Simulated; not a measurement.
# Gd3NIn, PBE: a self-consistent calculation at fixed positions

Program: an electronic-structure code (development build), plane waves with its own PAW datasets. The cell matches entry 1533897 of the Crystallography Open Database, at 1.003 times its volume per atom.

## Input

Lengths are in Å, energies in eV and positions fractional. Keys for the starting density, mixing and convergence are left out.

```yaml
crystal:
  lattice:
    - [4.868119, 0.0, 0.0]
    - [0.0, 4.868119, 0.0]
    - [0.0, 0.0, 4.868119]
  atoms:
    - { symbol: Gd, position: [0.5, 0.5, 0.0] }
    - { symbol: Gd, position: [0.0, 0.5, 0.5] }
    - { symbol: Gd, position: [0.5, 0.0, 0.5] }
    - { symbol: "N", position: [0.5, 0.5, 0.5] }
    - { symbol: In, position: [0.0, 0.0, 0.0] }
kpoints:
  mp_grid: { grid: [4, 4, 4], shift: [0.5, 0.5, 0.5] }
magnetization:
  spin_polarized: false
scf:
  occupations: { method: fermi_dirac }
  lower_state_search: "off"
hamiltonian:
  pseudopotentials: { kind: paw }
  xc: pbe
basis:
  ecutwfc: 420
```

## Result

- Free energy: -33962.0968 eV per cell, -6792.4194 eV per atom (its zero depends on the PAW datasets)
- Energy extrapolated to zero smearing: -33960.9269 eV per cell
- Valence electrons: 72
- k-points at the start of the run: 4
- Spin: not polarised

Electrons near each atom are the smooth valence density's integral over a sphere (radii in Å: Gd 1.40, N 1.02, In 1.40). The spheres may overlap, only waves up to 11 Å⁻¹ are summed, and the values aren't ionic charges.

| Atom | Electrons |
|---|---|
| Gd 1 | 15.93 |
| Gd 2 | 15.93 |
| Gd 3 | 15.93 |
| N 4 | 4.82 |
| In 5 | 11.54 |

Long-wave Fourier components of the smooth valence density, as its integral over the cell times exp(-iG·r), in electrons:

| h k l | d, Å | Re | Im |
|---|---|---|---|
| 0 0 1 | 4.868 | -8.23 | 0.00 |
| 0 1 0 | 4.868 | -8.23 | 0.00 |
| 1 0 0 | 4.868 | -8.23 | 0.00 |
| 0 1 1 | 3.442 | 0.64 | 0.00 |
| 0 1 -1 | 3.442 | 0.64 | 0.00 |
| 1 0 1 | 3.442 | 0.64 | 0.00 |
| 1 0 -1 | 3.442 | 0.64 | 0.00 |
| 1 1 0 | 3.442 | 0.64 | 0.00 |
| 1 -1 0 | 3.442 | 0.64 | 0.00 |
| 1 1 1 | 2.811 | 33.6 | 0.00 |
| 1 1 -1 | 2.811 | 33.6 | 0.00 |
| 1 -1 1 | 2.811 | 33.6 | 0.00 |
| 1 -1 -1 | 2.811 | 33.6 | 0.00 |
| 0 0 2 | 2.434 | 34.7 | 0.00 |

This state isn't known to be the ground state.
